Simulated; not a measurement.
# Cr2Rb4F12O, r2SCAN: a self-consistent calculation at fixed positions

Program: an electronic-structure code (development build), plane waves with its own PAW datasets. The cell is a crystal's, with a point defect. It was generated, and needn't be a real material.

## Input

Lengths are in Å, energies in eV and positions fractional. Keys for the starting density, mixing and convergence are left out.

```yaml
crystal:
  lattice:
    - [-4.425666, 0.158994, 4.291107]
    - [4.607275, -0.04293, 4.472716]
    - [-0.201924, 8.681546, 0.116063]
  atoms:
    - { symbol: Cr, position: [0.004109, 0.014576, 0.007205], spin: 3.0 }
    - { symbol: Cr, position: [0.509623, 0.481802, 0.501113], spin: 3.0 }
    - { symbol: Rb, position: [0.983232, 0.490573, 0.236286] }
    - { symbol: Rb, position: [0.502011, 0.999196, 0.750539] }
    - { symbol: Rb, position: [0.991401, 0.50276, 0.759174] }
    - { symbol: Rb, position: [0.5145, 0.00211, 0.25754] }
    - { symbol: F, position: [0.297742, 0.692622, 0.50892] }
    - { symbol: F, position: [0.797454, 0.19814, 0.000834] }
    - { symbol: F, position: [0.002662, 0.000701, 0.205985] }
    - { symbol: F, position: [0.503673, 0.505364, 0.695799] }
    - { symbol: F, position: [0.206667, 0.797432, 0.013959] }
    - { symbol: F, position: [0.711042, 0.304107, 0.499652] }
    - { symbol: F, position: [0.995764, 0.003413, 0.804775] }
    - { symbol: F, position: [0.500328, 0.502822, 0.295877] }
    - { symbol: F, position: [0.210191, 0.196744, 0.984112] }
    - { symbol: F, position: [0.694103, 0.712926, 0.506282] }
    - { symbol: F, position: [0.315519, 0.297214, 0.488438] }
    - { symbol: F, position: [0.812199, 0.787579, 0.992831] }
    - { symbol: O, position: [0.629955, 0.618616, 0.974759] }
kpoints:
  mp_grid: { grid: [3, 3, 2], shift: [0.5, 0.5, 0.5] }
magnetization:
  spin_polarized: true
scf:
  occupations: { method: gaussian, width: 0.1499 }
hamiltonian:
  pseudopotentials: { kind: paw }
  xc: r2scan
total_charge: 1
basis:
  ecutwfc: 500
```

## Result

- Free energy: -30176.7293 eV per cell, -1588.2489 eV per atom (its zero depends on the PAW datasets)
- Energy extrapolated to zero smearing: -30176.6892 eV per cell
- Valence electrons: 153
- k-points at the start of the run: 9
- Spin: collinear
- Total spin moment of the cell: about 3.0 μB

Electrons near each atom are the smooth valence density's integral over a sphere (radii in Å: Cr 1.40, Rb 1.40, F 0.96, O 0.95). The spheres may overlap, only waves up to 11 Å⁻¹ are summed, and the values aren't ionic charges. The spin moments are the program's own, from other spheres that don't overlap.

| Atom | Electrons | Spin moment, μB |
|---|---|---|
| Cr 1 | 16.01 | 1.41 |
| Cr 2 | 16.45 | 1.12 |
| Rb 3 | 7.43 | 0.00 |
| Rb 4 | 7.43 | 0.00 |
| Rb 5 | 7.43 | 0.00 |
| Rb 6 | 7.43 | 0.00 |
| F 7 | 6.71 | 0.00 |
| F 8 | 6.75 | 0.01 |
| F 9 | 6.76 | 0.00 |
| F 10 | 6.77 | -0.01 |
| F 11 | 6.71 | -0.01 |
| F 12 | 6.78 | 0.03 |
| F 13 | 6.75 | -0.01 |
| F 14 | 6.73 | -0.01 |
| F 15 | 6.78 | 0.06 |
| F 16 | 6.72 | -0.01 |
| F 17 | 6.79 | 0.01 |
| F 18 | 6.76 | -0.03 |
| O 19 | 5.28 | -0.19 |

Long-wave Fourier components of the smooth valence density, as its integral over the cell times exp(-iG·r), in electrons:

| h k l | d, Å | Re | Im |
|---|---|---|---|
| 0 0 1 | 8.672 | 6.33 | 0.69 |
| 0 1 0 | 6.418 | -4.31 | 1.53 |
| 1 0 0 | 6.155 | -4.42 | 6.32 |
| 0 1 -1 | 5.190 | 42.8 | 4.76 |
| 1 0 1 | 5.146 | 44.0 | 1.16 |
| 0 1 1 | 5.128 | 39.8 | 2.45 |
| 1 0 -1 | 4.902 | 44.7 | 3.17 |
| 1 -1 0 | 4.510 | 32.3 | -2.09 |
| 1 1 0 | 4.378 | 28.3 | -6.45 |
| 0 0 2 | 4.336 | 32.6 | 1.26 |
| 1 -1 1 | 4.080 | 3.88 | 1.53 |
| 1 1 1 | 3.953 | 0.46 | -8.55 |
| 1 -1 -1 | 3.927 | 4.27 | -0.47 |
| 1 1 -1 | 3.865 | -1.90 | -5.25 |

This state isn't known to be the ground state.
